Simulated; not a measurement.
# O3H2, B3LYP5: a self-consistent calculation at fixed positions

Program: an electronic-structure code (development build), plane waves with its own PAW datasets. The system is an isolated atom, molecule or cluster in a periodic box.

## Input

Lengths are in Å, energies in eV and positions fractional. Keys for the starting density, mixing and convergence are left out.

```yaml
crystal:
  lattice:
    - [11.414934, 0.0, 0.0]
    - [0.0, 11.414934, 0.0]
    - [0.0, 0.0, 11.414934]
  atoms:
    - { symbol: O, position: [0.5, 0.5, 0.5], spin: 1.0 }
    - { symbol: O, position: [0.5, 0.5, 0.608489159] }
    - { symbol: H, position: [0.5, 0.577091994, 0.64440702] }
    - { symbol: O, position: [0.5, 0.5, 0.391510841] }
    - { symbol: H, position: [0.5, 0.577091994, 0.35559298] }
kpoints:
  mp_grid: { grid: [1, 1, 1], shift: [0, 0, 0] }
magnetization:
  spin_polarized: true
scf:
  occupations: { method: fermi_dirac }
hamiltonian:
  pseudopotentials: { kind: paw }
  xc: b3lyp5
basis:
  ecutwfc: 420
total_charge: -1
```

## Result

- Free energy: -1725.9620 eV per cell, -345.1924 eV per atom (its zero depends on the PAW datasets)
- Valence electrons: 21
- k-points at the start of the run: 1
- Spin: collinear
- Total spin moment of the cell: about -1.0 μB

Electrons near each atom are the smooth valence density's integral over a sphere (radii in Å: O 0.95, H 0.66). The spheres may overlap, only waves up to 11 Å⁻¹ are summed, and the values aren't ionic charges. The spin moments are the program's own, from other spheres that don't overlap.

| Atom | Electrons | Spin moment, μB |
|---|---|---|
| O 1 | 6.64 | -0.02 |
| O 2 | 6.20 | -0.03 |
| H 3 | 1.06 | 0.00 |
| O 4 | 6.20 | -0.03 |
| H 5 | 1.06 | 0.00 |

Long-wave Fourier components of the smooth valence density, as its integral over the cell times exp(-iG·r), in electrons:

| h k l | d, Å | Re | Im |
|---|---|---|---|
| 0 0 1 | 11.415 | -16.4 | 0.00 |
| 0 1 0 | 11.415 | -19.7 | 0.93 |
| 1 0 0 | 11.415 | -20.0 | 0.00 |
| 0 1 1 | 8.072 | 15.8 | -0.43 |
| 0 1 -1 | 8.072 | 15.8 | -0.43 |
| 1 0 1 | 8.072 | 15.9 | 0.00 |
| 1 0 -1 | 8.072 | 15.9 | 0.00 |
| 1 1 0 | 8.072 | 19.1 | -0.75 |
| 1 -1 0 | 8.072 | 19.1 | 0.75 |
| 1 1 1 | 6.590 | -15.4 | 0.40 |
| 1 1 -1 | 6.590 | -15.4 | 0.40 |
| 1 -1 1 | 6.590 | -15.4 | -0.40 |
| 1 -1 -1 | 6.590 | -15.4 | -0.40 |
| 0 0 2 | 5.707 | 7.28 | 0.00 |

This state isn't known to be the ground state.
